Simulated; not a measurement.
# Te4Ti4, PBE: a self-consistent calculation at fixed positions

Program: an electronic-structure code (development build), plane waves with its own PAW datasets. The cell is strained, with displaced atoms. It was generated, and needn't be a real material.

## Input

Lengths are in Å, energies in eV and positions fractional. Keys for the starting density, mixing and convergence are left out.

```yaml
crystal:
  lattice:
    - [5.731314, 3.273662, -0.0147]
    - [-1.935241, 3.316622, -0.088999]
    - [3.895189, -0.157004, 6.764771]
  atoms:
    - { symbol: Te, position: [0.042145, 0.626653, 0.263164] }
    - { symbol: Te, position: [0.526483, 0.090796, 0.239067] }
    - { symbol: Te, position: [0.461724, 0.879485, 0.74973] }
    - { symbol: Te, position: [0.957008, 0.369364, 0.770673] }
    - { symbol: Ti, position: [0.009876, 0.019873, 0.007955] }
    - { symbol: Ti, position: [0.484206, 0.506578, 0.020663] }
    - { symbol: Ti, position: [0.259991, 0.734809, 0.503561] }
    - { symbol: Ti, position: [0.781461, 0.207786, 0.46786] }
kpoints:
  mp_grid: { grid: [3, 5, 3], shift: [0.5, 0.0, 0.5] }
magnetization:
  spin_polarized: false
scf:
  occupations: { method: fermi_dirac }
  lower_state_search: "off"
hamiltonian:
  pseudopotentials: { kind: paw }
  xc: pbe
basis:
  ecutwfc: 420
```

## Result

- Free energy: -37922.2892 eV per cell, -4740.2862 eV per atom (its zero depends on the PAW datasets)
- Energy extrapolated to zero smearing: -37922.1400 eV per cell
- Valence electrons: 112
- k-points at the start of the run: 23
- Spin: not polarised

Electrons near each atom are the smooth valence density's integral over a sphere (radii in Å: Te 1.40, Ti 1.40). The spheres may overlap, only waves up to 11 Å⁻¹ are summed, and the values aren't ionic charges.

| Atom | Electrons |
|---|---|
| Te 1 | 14.47 |
| Te 2 | 14.40 |
| Te 3 | 14.30 |
| Te 4 | 14.30 |
| Ti 5 | 10.95 |
| Ti 6 | 11.07 |
| Ti 7 | 10.92 |
| Ti 8 | 10.95 |

Long-wave Fourier components of the smooth valence density, as its integral over the cell times exp(-iG·r), in electrons:

| h k l | d, Å | Re | Im |
|---|---|---|---|
| 0 0 1 | 6.722 | 1.74 | -3.86 |
| 1 0 0 | 5.936 | 1.02 | -2.80 |
| 1 0 1 | 5.914 | -1.09 | 0.13 |
| 0 1 -1 | 3.734 | -1.60 | -2.48 |
| 1 0 -1 | 3.716 | -1.67 | -0.69 |
| 1 0 2 | 3.700 | -2.01 | 6.71 |
| 0 1 0 | 3.646 | 3.40 | 0.97 |
| 0 0 2 | 3.361 | -9.97 | 2.88 |
| 1 -1 1 | 3.331 | 10.7 | -1.80 |
| 1 1 0 | 3.304 | 8.54 | -2.10 |
| 2 0 1 | 3.300 | 13.8 | -3.34 |
| 1 -1 2 | 3.029 | 31.8 | -2.48 |
| 1 1 -1 | 3.015 | -31.4 | -2.46 |
| 0 1 -2 | 2.982 | -3.86 | 0.62 |

This state isn't known to be the ground state.
